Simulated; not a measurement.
# Pb4Sb4, HSE06: a self-consistent calculation at fixed positions

Program: an electronic-structure code (development build), plane waves with its own PAW datasets. The cell is a known structure type with other elements put in, at an estimated volume. It was generated, and needn't be a real material.

## Input

Lengths are in Å, energies in eV and positions fractional. Keys for the starting density, mixing and convergence are left out.

```yaml
crystal:
  lattice:
    - [6.290406, 0.0, 0.0]
    - [0.068071, 6.290037, 0.0]
    - [0.068071, 0.067331, 6.289677]
  atoms:
    - { symbol: Pb, position: [0.0, 0.0, 0.0] }
    - { symbol: Pb, position: [0.5, 0.5, 0.0] }
    - { symbol: Pb, position: [0.0, 0.5, 0.5] }
    - { symbol: Pb, position: [0.5, 0.0, 0.5] }
    - { symbol: Sb, position: [0.5, 0.5, 0.5] }
    - { symbol: Sb, position: [0.0, 0.0, 0.5] }
    - { symbol: Sb, position: [0.5, 0.0, 0.0] }
    - { symbol: Sb, position: [0.0, 0.5, 0.0] }
kpoints:
  mp_grid: { grid: [2, 2, 2], shift: [0, 0, 0] }
magnetization:
  spin_polarized: false
scf:
  occupations: { method: fermi_dirac, width: 0.0545 }
hamiltonian:
  pseudopotentials: { kind: paw }
  xc: hse06
basis:
  ecutwfc: 420
```

## Result

The hybrid ran on the mesh above. Its free energy and density were then corrected to a 3×3×3 mesh, by adding the change that a PBE run showed between the two meshes.

- Free energy: -73593.9035 eV per cell, -9199.2379 eV per atom (its zero depends on the PAW datasets)
- Valence electrons: 116
- k-points at the start of the run: 4
- Spin: not polarised

Electrons near each atom are the smooth valence density's integral over a sphere (radii in Å: Pb 1.40, Sb 1.40). The spheres may overlap, only waves up to 11 Å⁻¹ are summed, and the values aren't ionic charges.

| Atom | Electrons |
|---|---|
| Pb 1 | 11.95 |
| Pb 2 | 11.95 |
| Pb 3 | 11.95 |
| Pb 4 | 11.95 |
| Sb 5 | 13.07 |
| Sb 6 | 13.07 |
| Sb 7 | 13.07 |
| Sb 8 | 13.07 |

Long-wave Fourier components of the smooth valence density, as its integral over the cell times exp(-iG·r), in electrons:

| h k l | d, Å | Re | Im |
|---|---|---|---|
| 1 1 1 | 3.671 | -5.51 | 0.00 |
| 1 1 -1 | 3.619 | -5.45 | 0.00 |
| 1 -1 1 | 3.619 | -5.45 | 0.00 |
| 1 -1 -1 | 3.619 | -5.45 | 0.00 |
| 0 0 2 | 3.145 | 68.0 | 0.00 |
| 0 2 0 | 3.145 | 68.0 | 0.00 |
| 2 0 0 | 3.145 | 68.0 | 0.00 |
| 0 2 2 | 2.236 | 47.1 | 0.00 |
| 2 0 2 | 2.236 | 47.1 | 0.00 |
| 2 2 0 | 2.236 | 47.1 | 0.00 |
| 2 0 -2 | 2.212 | 46.3 | 0.00 |
| 0 2 -2 | 2.212 | 46.3 | 0.00 |
| 2 -2 0 | 2.212 | 46.3 | 0.00 |

This state isn't known to be the ground state.
